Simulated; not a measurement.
# BrMn, PBE: a self-consistent calculation at fixed positions

Program: an electronic-structure code (development build), plane waves with its own PAW datasets. The cell is a known structure type with other elements put in, at an estimated volume. It was generated, and needn't be a real material.

## Input

Lengths are in Å, energies in eV and positions fractional. Keys for the starting density, mixing and convergence are left out.

```yaml
crystal:
  lattice:
    - [0.0, 2.772657, 2.772657]
    - [2.772657, 0.0, 2.772657]
    - [2.772657, 2.772657, 0.0]
  atoms:
    - { symbol: Br, position: [0.5, 0.5, 0.5] }
    - { symbol: Mn, position: [0.0, 0.0, 0.0] }
kpoints:
  mp_grid: { grid: [6, 6, 6], shift: [0.0, 0.0, 0.0] }
magnetization:
  spin_polarized: false
scf:
  occupations: { method: fermi_dirac }
  lower_state_search: "off"
hamiltonian:
  pseudopotentials: { kind: paw }
  xc: pbe
basis:
  ecutwfc: 420
```

## Result

- Free energy: -6679.3039 eV per cell, -3339.6519 eV per atom (its zero depends on the PAW datasets)
- Energy extrapolated to zero smearing: -6679.1453 eV per cell
- Valence electrons: 22
- k-points at the start of the run: 16
- Spin: not polarised

Electrons near each atom are the smooth valence density's integral over a sphere (radii in Å: Br 1.40, Mn 1.40). The spheres may overlap, only waves up to 11 Å⁻¹ are summed, and the values aren't ionic charges.

| Atom | Electrons |
|---|---|
| Br 1 | 6.09 |
| Mn 2 | 14.01 |

Long-wave Fourier components of the smooth valence density, as its integral over the cell times exp(-iG·r), in electrons:

| h k l | d, Å | Re | Im |
|---|---|---|---|
| 0 0 1 | 3.202 | 7.69 | 0.00 |
| 0 1 0 | 3.202 | 7.69 | 0.00 |
| 1 0 0 | 3.202 | 7.69 | 0.00 |
| 1 1 1 | 3.202 | 7.69 | 0.00 |
| 0 1 1 | 2.773 | 12.3 | 0.00 |
| 1 0 1 | 2.773 | 12.3 | 0.00 |
| 1 1 0 | 2.773 | 12.3 | 0.00 |
| 0 1 -1 | 1.961 | 8.15 | 0.00 |
| 1 0 -1 | 1.961 | 8.15 | 0.00 |
| 1 -1 0 | 1.961 | 8.15 | 0.00 |
| 1 1 2 | 1.961 | 8.15 | 0.00 |
| 1 2 1 | 1.961 | 8.15 | 0.00 |
| 2 1 1 | 1.961 | 8.15 | 0.00 |
| 1 -1 1 | 1.672 | 6.09 | 0.00 |

This state isn't known to be the ground state.
